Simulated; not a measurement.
# Ni5Si, HSE06: a self-consistent calculation at fixed positions

Program: an electronic-structure code (development build), plane waves with its own PAW datasets. The cell is a known structure type with other elements put in, at an estimated volume. It was generated, and needn't be a real material.

## Input

Lengths are in Å, energies in eV and positions fractional. Keys for the starting density, mixing and convergence are left out.

```yaml
crystal:
  lattice:
    - [4.577418, 0.0, 0.0]
    - [-2.288709, 3.964162, 0.0]
    - [0.0, 0.0, 3.731315]
  atoms:
    - { symbol: Ni, position: [0.5, 0.0, 0.5] }
    - { symbol: Ni, position: [0.5, 0.5, 0.5] }
    - { symbol: Ni, position: [0.0, 0.5, 0.5] }
    - { symbol: Si, position: [0.0, 0.0, 0.0] }
    - { symbol: Ni, position: [0.3333, 0.6667, 0.0] }
    - { symbol: Ni, position: [0.6666, 0.3333, 0.0] }
kpoints:
  mp_grid: { grid: [3, 3, 3], shift: [0, 0, 0] }
magnetization:
  spin_polarized: false
scf:
  occupations: { method: methfessel_paxton, width: 0.0444 }
hamiltonian:
  pseudopotentials: { kind: paw }
  xc: hse06
basis:
  ecutwfc: 420
```

## Result

The hybrid ran on the mesh above. Its free energy and density were then corrected to a 5×5×5 mesh, by adding the change that a PBE run showed between the two meshes.

- Free energy: -29821.9157 eV per cell, -4970.3193 eV per atom (its zero depends on the PAW datasets)
- Valence electrons: 94
- k-points at the start of the run: 8
- Spin: not polarised

Electrons near each atom are the smooth valence density's integral over a sphere (radii in Å: Ni 1.38, Si 1.40). The spheres may overlap, only waves up to 11 Å⁻¹ are summed, and the values aren't ionic charges.

| Atom | Electrons |
|---|---|
| Ni 1 | 18.32 |
| Ni 2 | 18.32 |
| Ni 3 | 18.32 |
| Si 4 | 2.91 |
| Ni 5 | 18.22 |
| Ni 6 | 18.22 |

Long-wave Fourier components of the smooth valence density, as its integral over the cell times exp(-iG·r), in electrons:

| h k l | d, Å | Re | Im |
|---|---|---|---|
| 0 1 0 | 3.964 | -28.7 | 0.00 |
| 1 0 0 | 3.964 | -28.7 | 0.00 |
| 1 -1 0 | 3.964 | -28.7 | 0.00 |
| 0 0 1 | 3.731 | -13.3 | 0.00 |
| 0 1 1 | 2.717 | 0.68 | 0.00 |
| 0 1 -1 | 2.717 | 0.68 | 0.00 |
| 1 0 1 | 2.717 | 0.66 | 0.00 |
| 1 0 -1 | 2.717 | 0.66 | 0.00 |
| 1 -1 1 | 2.717 | 0.66 | 0.00 |
| 1 -1 -1 | 2.717 | 0.66 | 0.00 |
| 1 1 0 | 2.289 | 11.8 | 0.01 |
| 1 -2 0 | 2.289 | 11.8 | 0.01 |
| 2 -1 0 | 2.289 | 11.8 | 0.01 |
| 0 2 0 | 1.982 | 20.7 | 0.00 |

This state isn't known to be the ground state.
